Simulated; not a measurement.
# CrO3Pb, r2SCAN +U: a self-consistent calculation at fixed positions

Program: an electronic-structure code (development build), plane waves with its own PAW datasets. The cell is a known structure type with other elements put in, at an estimated volume. It was generated, and needn't be a real material.

## Input

Lengths are in Å, energies in eV and positions fractional. Keys for the starting density, mixing and convergence are left out.

```yaml
crystal:
  lattice:
    - [3.91300446, 0.0, 0.0]
    - [0.0, 3.91300446, 0.0]
    - [0.0, 0.0, 3.91300446]
  atoms:
    - { symbol: Cr, position: [0.0, 0.0, 0.0], spin: 2.0 }
    - { symbol: O, position: [0.5, 0.0, 0.0] }
    - { symbol: O, position: [0.0, 0.5, 0.0] }
    - { symbol: O, position: [0.0, 0.0, 0.5] }
    - { symbol: Pb, position: [0.5, 0.5, 0.5] }
kpoints:
  mp_grid: { grid: [5, 5, 5], shift: [0.5, 0.5, 0.5] }
magnetization:
  spin_polarized: true
scf:
  occupations: { method: fermi_dirac }
hamiltonian:
  pseudopotentials: { kind: paw }
  xc: r2scan
  hubbard:
    projectors: all-electron-ortho-atomic
    sites: [{ species: Cr, l: d, u_eff: 6.8 }]
basis:
  ecutwfc: 500
```

## Result

- Free energy: -17005.6888 eV per cell, -3401.1378 eV per atom (its zero depends on the PAW datasets)
- Energy extrapolated to zero smearing: -17005.6516 eV per cell
- Valence electrons: 46
- k-points at the start of the run: 10
- Spin: collinear
- Total spin moment of the cell: about 2.0 μB

Electrons near each atom are the smooth valence density's integral over a sphere (radii in Å: Cr 1.40, O 0.95, Pb 1.40). The spheres may overlap, only waves up to 11 Å⁻¹ are summed, and the values aren't ionic charges. The spin moments are the program's own, from other spheres that don't overlap.

| Atom | Electrons | Spin moment, μB |
|---|---|---|
| Cr 1 | 14.16 | 2.42 |
| O 2 | 5.70 | -0.27 |
| O 3 | 5.70 | -0.27 |
| O 4 | 5.70 | -0.27 |
| Pb 5 | 11.72 | -0.07 |

Eigenvalues of the Hubbard occupation matrices (spin up; spin down):

- Cr 1 3d: 0.29 0.29 0.97 0.97 0.97; 0.07 0.07 0.07 0.21 0.21

Long-wave Fourier components of the smooth valence density, as its integral over the cell times exp(-iG·r), in electrons:

| h k l | d, Å | Re | Im |
|---|---|---|---|
| 0 0 1 | 3.913 | 6.46 | 0.00 |
| 0 1 0 | 3.913 | 6.46 | 0.00 |
| 1 0 0 | 3.913 | 6.46 | 0.00 |
| 0 1 1 | 2.767 | 11.3 | 0.00 |
| 0 1 -1 | 2.767 | 11.3 | 0.00 |
| 1 0 1 | 2.767 | 11.3 | 0.00 |
| 1 0 -1 | 2.767 | 11.3 | 0.00 |
| 1 1 0 | 2.767 | 11.3 | 0.00 |
| 1 -1 0 | 2.767 | 11.3 | 0.00 |
| 1 1 1 | 2.259 | -8.45 | 0.00 |
| 1 1 -1 | 2.259 | -8.45 | 0.00 |
| 1 -1 1 | 2.259 | -8.45 | 0.00 |
| 1 -1 -1 | 2.259 | -8.45 | 0.00 |
| 0 0 2 | 1.956 | 19.4 | 0.00 |

This state isn't known to be the ground state.
